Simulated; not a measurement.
# Fe2Bi2, PBE: a self-consistent calculation at fixed positions

Program: an electronic-structure code (development build), plane waves with its own PAW datasets. The cell is a known structure type with other elements put in, then strained and with its atoms displaced. It was generated, and needn't be a real material.

## Input

Lengths are in Å, energies in eV and positions fractional. Keys for the starting density, mixing and convergence are left out.

```yaml
crystal:
  lattice:
    - [4.179163, -0.042933, 0.131108]
    - [-2.126763, 3.681006, 0.037684]
    - [0.186601, 0.169665, 5.895643]
  atoms:
    - { symbol: Fe, position: [0.997751, 0.964252, 0.008077] }
    - { symbol: Fe, position: [0.980581, 0.95771, 0.552652] }
    - { symbol: Bi, position: [0.330172, 0.722931, 0.259237] }
    - { symbol: Bi, position: [0.614663, 0.253573, 0.786907] }
kpoints:
  mp_grid: { grid: [5, 5, 3], shift: [0.0, 0.0, 0.5] }
magnetization:
  spin_polarized: false
scf:
  occupations: { method: fermi_dirac }
  lower_state_search: "off"
hamiltonian:
  pseudopotentials: { kind: paw }
  xc: pbe
basis:
  ecutwfc: 420
```

## Result

- Free energy: -33750.9484 eV per cell, -8437.7371 eV per atom (its zero depends on the PAW datasets)
- Energy extrapolated to zero smearing: -33750.8027 eV per cell
- Valence electrons: 62
- k-points at the start of the run: 38
- Spin: not polarised

Electrons near each atom are the smooth valence density's integral over a sphere (radii in Å: Fe 1.40, Bi 1.40). The spheres may overlap, only waves up to 11 Å⁻¹ are summed, and the values aren't ionic charges.

| Atom | Electrons |
|---|---|
| Fe 1 | 15.64 |
| Fe 2 | 15.40 |
| Bi 3 | 12.85 |
| Bi 4 | 12.93 |

Long-wave Fourier components of the smooth valence density, as its integral over the cell times exp(-iG·r), in electrons:

| h k l | d, Å | Re | Im |
|---|---|---|---|
| 0 0 1 | 5.880 | 2.91 | 3.68 |
| 1 -1 0 | 3.660 | 11.4 | -5.85 |
| 0 1 0 | 3.654 | 22.7 | 6.00 |
| 1 0 0 | 3.588 | 13.5 | -0.35 |
| 0 1 1 | 3.188 | 16.3 | 1.67 |
| 1 0 1 | 3.183 | -13.6 | 1.63 |
| 1 -1 1 | 3.146 | 11.4 | 1.86 |
| 1 -1 -1 | 3.070 | -11.7 | -6.98 |
| 0 1 -1 | 3.026 | -13.9 | -6.81 |
| 1 0 -1 | 2.955 | 11.7 | -0.80 |
| 0 0 2 | 2.940 | 5.61 | -3.76 |
| 1 0 2 | 2.373 | 23.7 | -6.58 |
| 0 1 2 | 2.358 | 21.7 | -3.21 |
| 1 -1 2 | 2.323 | 24.9 | -11.7 |

This state isn't known to be the ground state.
